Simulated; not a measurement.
# Ge6N8, PBE: a self-consistent calculation at fixed positions

Program: an electronic-structure code (development build), plane waves with its own PAW datasets. The cell is strained, with displaced atoms. It was generated, and needn't be a real material.

## Input

Lengths are in Å, energies in eV and positions fractional. Keys for the starting density, mixing and convergence are left out.

```yaml
crystal:
  lattice:
    - [-0.061178, 4.22501, 3.975152]
    - [4.084798, -0.04665, 3.960624]
    - [4.139319, 4.265003, -0.101171]
  atoms:
    - { symbol: Ge, position: [0.655551, 0.621653, 0.595181] }
    - { symbol: Ge, position: [0.100865, 0.632773, 0.626288] }
    - { symbol: Ge, position: [0.6307, 0.635238, 0.102439] }
    - { symbol: Ge, position: [0.635564, 0.107926, 0.621856] }
    - { symbol: Ge, position: [0.975442, 0.983259, 0.058941] }
    - { symbol: Ge, position: [0.260515, 0.249155, 0.263601] }
    - { symbol: "N", position: [0.379147, 0.396084, 0.395994] }
    - { symbol: "N", position: [0.392864, 0.88574, 0.857322] }
    - { symbol: "N", position: [0.401989, 0.395047, 0.847825] }
    - { symbol: "N", position: [0.816441, 0.412229, 0.873282] }
    - { symbol: "N", position: [0.804541, 0.387878, 0.411947] }
    - { symbol: "N", position: [0.852993, 0.926285, 0.848723] }
    - { symbol: "N", position: [0.367641, 0.8627, 0.404522] }
    - { symbol: "N", position: [0.836373, 0.882701, 0.429987] }
kpoints:
  mp_grid: { grid: [4, 4, 4], shift: [0.5, 0.0, 0.0] }
magnetization:
  spin_polarized: false
scf:
  occupations: { method: fermi_dirac }
  lower_state_search: "off"
hamiltonian:
  pseudopotentials: { kind: paw }
  xc: pbe
basis:
  ecutwfc: 420
```

## Result

- Free energy: -28835.2399 eV per cell, -2059.6600 eV per atom (its zero depends on the PAW datasets)
- Energy extrapolated to zero smearing: -28835.2359 eV per cell
- Valence electrons: 124
- k-points at the start of the run: 32
- Spin: not polarised

Electrons near each atom are the smooth valence density's integral over a sphere (radii in Å: Ge 1.40, N 1.02). The spheres may overlap, only waves up to 11 Å⁻¹ are summed, and the values aren't ionic charges.

| Atom | Electrons |
|---|---|
| Ge 1 | 14.77 |
| Ge 2 | 13.77 |
| Ge 3 | 13.80 |
| Ge 4 | 14.87 |
| Ge 5 | 13.61 |
| Ge 6 | 13.59 |
| N 7 | 5.08 |
| N 8 | 4.99 |
| N 9 | 4.91 |
| N 10 | 5.05 |
| N 11 | 5.18 |
| N 12 | 5.01 |
| N 13 | 5.02 |
| N 14 | 5.43 |

Long-wave Fourier components of the smooth valence density, as its integral over the cell times exp(-iG·r), in electrons:

| h k l | d, Å | Re | Im |
|---|---|---|---|
| 0 0 1 | 4.857 | -10.9 | 4.74 |
| 1 0 0 | 4.795 | -7.21 | 13.9 |
| 0 1 0 | 4.768 | -4.00 | 8.32 |
| 1 1 1 | 4.697 | -2.88 | -8.25 |
| 1 0 1 | 4.268 | -4.63 | -1.27 |
| 0 1 1 | 4.141 | -0.94 | -1.77 |
| 1 1 0 | 4.017 | -1.33 | 3.54 |
| 1 -1 0 | 2.975 | 19.5 | -2.87 |
| 1 1 2 | 2.969 | 18.4 | -6.74 |
| 0 1 -1 | 2.956 | 17.9 | 2.58 |
| 1 0 -1 | 2.925 | 18.3 | 0.80 |
| 2 1 1 | 2.895 | 19.0 | -1.87 |
| 1 2 1 | 2.843 | 18.8 | -2.08 |
| 1 0 2 | 2.573 | 18.7 | 15.8 |

This state isn't known to be the ground state.
